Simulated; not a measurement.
# In2Fe2O6, a composed functional: a self-consistent calculation at fixed positions

Program: an electronic-structure code (development build), plane waves with its own PAW datasets. The cell is a slab in vacuum. It was generated, and needn't be a real material.

## Input

Lengths are in Å, energies in eV and positions fractional. Keys for the starting density, mixing and convergence are left out.

```yaml
crystal:
  lattice:
    - [11.957446, 0.0, 0.0]
    - [-0.009889, 3.31821, 0.0]
    - [0.0, 0.0, 11.525415]
  atoms:
    - { symbol: In, position: [0.02944, 0.627813, 0.212384] }
    - { symbol: In, position: [0.521068, 0.635221, 0.216432] }
    - { symbol: Fe, position: [0.270542, 0.597443, 0.028925], spin: 4.0 }
    - { symbol: Fe, position: [0.726382, 0.103807, 0.114416], spin: 4.0 }
    - { symbol: O, position: [0.088169, 0.59796, 0.030461] }
    - { symbol: O, position: [0.586483, 0.122598, 0.108148] }
    - { symbol: O, position: [0.409686, 0.576781, 0.042612] }
    - { symbol: O, position: [0.928405, 0.111656, 0.133144] }
    - { symbol: O, position: [0.256103, 0.631063, 0.208915] }
    - { symbol: O, position: [0.772798, 0.613724, 0.206398] }
kpoints:
  mp_grid: { grid: [2, 5, 1], shift: [0.5, 0.5, 0.0] }
magnetization:
  spin_polarized: true
scf:
  occupations: { method: fermi_dirac, width: 0.0539 }
hamiltonian:
  pseudopotentials: { kind: paw }
  xc: { exchange: { rpbe: 0.84, pbe: 0.16 }, correlation: vwn5 }
basis:
  ecutwfc: 420
```

## Result

- Free energy: -23798.7069 eV per cell, -2379.8707 eV per atom (its zero depends on the PAW datasets)
- Energy extrapolated to zero smearing: -23798.6681 eV per cell
- Valence electrons: 94
- k-points at the start of the run: 5
- Spin: collinear
- Total spin moment of the cell: about 5.8 μB

Electrons near each atom are the smooth valence density's integral over a sphere (radii in Å: In 1.40, Fe 1.40, O 0.95). The spheres may overlap, only waves up to 11 Å⁻¹ are summed, and the values aren't ionic charges. The spin moments are the program's own, from other spheres that don't overlap.

| Atom | Electrons | Spin moment, μB |
|---|---|---|
| In 1 | 11.26 | 0.00 |
| In 2 | 11.32 | -0.04 |
| Fe 3 | 15.82 | 2.40 |
| Fe 4 | 15.98 | 2.50 |
| O 5 | 5.39 | -0.59 |
| O 6 | 5.74 | 0.13 |
| O 7 | 5.61 | 0.27 |
| O 8 | 5.45 | -0.28 |
| O 9 | 5.34 | 0.10 |
| O 10 | 5.47 | 0.17 |

Long-wave Fourier components of the smooth valence density, as its integral over the cell times exp(-iG·r), in electrons:

| h k l | d, Å | Re | Im |
|---|---|---|---|
| 1 0 0 | 11.957 | -3.43 | -1.43 |
| 0 0 1 | 11.525 | 55.6 | -59.3 |
| 1 0 1 | 8.298 | 5.46 | -4.55 |
| 1 0 -1 | 8.298 | -12.0 | -6.65 |
| 2 0 0 | 5.979 | -6.66 | -5.69 |
| 0 0 2 | 5.763 | -3.36 | -50.1 |
| 2 0 1 | 5.307 | -18.2 | -4.07 |
| 2 0 -1 | 5.307 | -6.47 | 1.23 |
| 1 0 2 | 5.191 | 7.78 | -13.2 |
| 1 0 -2 | 5.191 | -14.2 | -17.5 |
| 2 0 2 | 4.149 | -20.0 | 11.4 |
| 2 0 -2 | 4.149 | -12.1 | -2.20 |
| 3 0 0 | 3.986 | 9.72 | -0.59 |
| 0 0 3 | 3.842 | -13.1 | -9.70 |

This state isn't known to be the ground state.
